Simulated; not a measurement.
# CsPbCl3, PBEsol: a self-consistent calculation at fixed positions

Program: an electronic-structure code (development build), plane waves with its own PAW datasets. The cell matches entry 1530110 of the Crystallography Open Database, at 0.985 times its volume per atom.

## Input

Lengths are in Å, energies in eV and positions fractional. Keys for the starting density, mixing and convergence are left out.

```yaml
crystal:
  lattice:
    - [5.577327, 0.0, 0.0]
    - [0.0, 5.577327, 0.0]
    - [0.0, 0.0, 5.577327]
  atoms:
    - { symbol: Cs, position: [0.0, 0.0, 0.0] }
    - { symbol: Pb, position: [0.5, 0.5, 0.5] }
    - { symbol: Cl, position: [0.5, 0.5, 0.0] }
    - { symbol: Cl, position: [0.0, 0.5, 0.5] }
    - { symbol: Cl, position: [0.5, 0.0, 0.5] }
kpoints:
  mp_grid: { grid: [3, 3, 3], shift: [0.0, 0.0, 0.0] }
magnetization:
  spin_polarized: false
scf:
  occupations: { method: fermi_dirac }
  lower_state_search: "off"
hamiltonian:
  pseudopotentials: { kind: paw }
  xc: pbesol
basis:
  ecutwfc: 420
```

## Result

- Free energy: -20530.7242 eV per cell, -4106.1448 eV per atom (its zero depends on the PAW datasets)
- Energy extrapolated to zero smearing: -20530.7242 eV per cell
- Valence electrons: 44
- k-points at the start of the run: 4
- Spin: not polarised

Electrons near each atom are the smooth valence density's integral over a sphere (radii in Å: Cs 1.40, Pb 1.40, Cl 1.28). The spheres may overlap, only waves up to 11 Å⁻¹ are summed, and the values aren't ionic charges.

| Atom | Electrons |
|---|---|
| Cs 1 | 6.67 |
| Pb 2 | 11.88 |
| Cl 3 | 6.19 |
| Cl 4 | 6.19 |
| Cl 5 | 6.19 |

Long-wave Fourier components of the smooth valence density, as its integral over the cell times exp(-iG·r), in electrons:

| h k l | d, Å | Re | Im |
|---|---|---|---|
| 0 0 1 | 5.577 | -10.8 | 0.00 |
| 0 1 0 | 5.577 | -10.8 | 0.00 |
| 1 0 0 | 5.577 | -10.8 | 0.00 |
| 0 1 1 | 3.944 | 9.11 | 0.00 |
| 0 1 -1 | 3.944 | 9.11 | 0.00 |
| 1 0 1 | 3.944 | 9.11 | 0.00 |
| 1 0 -1 | 3.944 | 9.11 | 0.00 |
| 1 1 0 | 3.944 | 9.11 | 0.00 |
| 1 -1 0 | 3.944 | 9.11 | 0.00 |
| 1 1 1 | 3.220 | 7.06 | 0.00 |
| 1 1 -1 | 3.220 | 7.06 | 0.00 |
| 1 -1 1 | 3.220 | 7.06 | 0.00 |
| 1 -1 -1 | 3.220 | 7.06 | 0.00 |
| 0 0 2 | 2.789 | 18.9 | 0.00 |

This state isn't known to be the ground state.
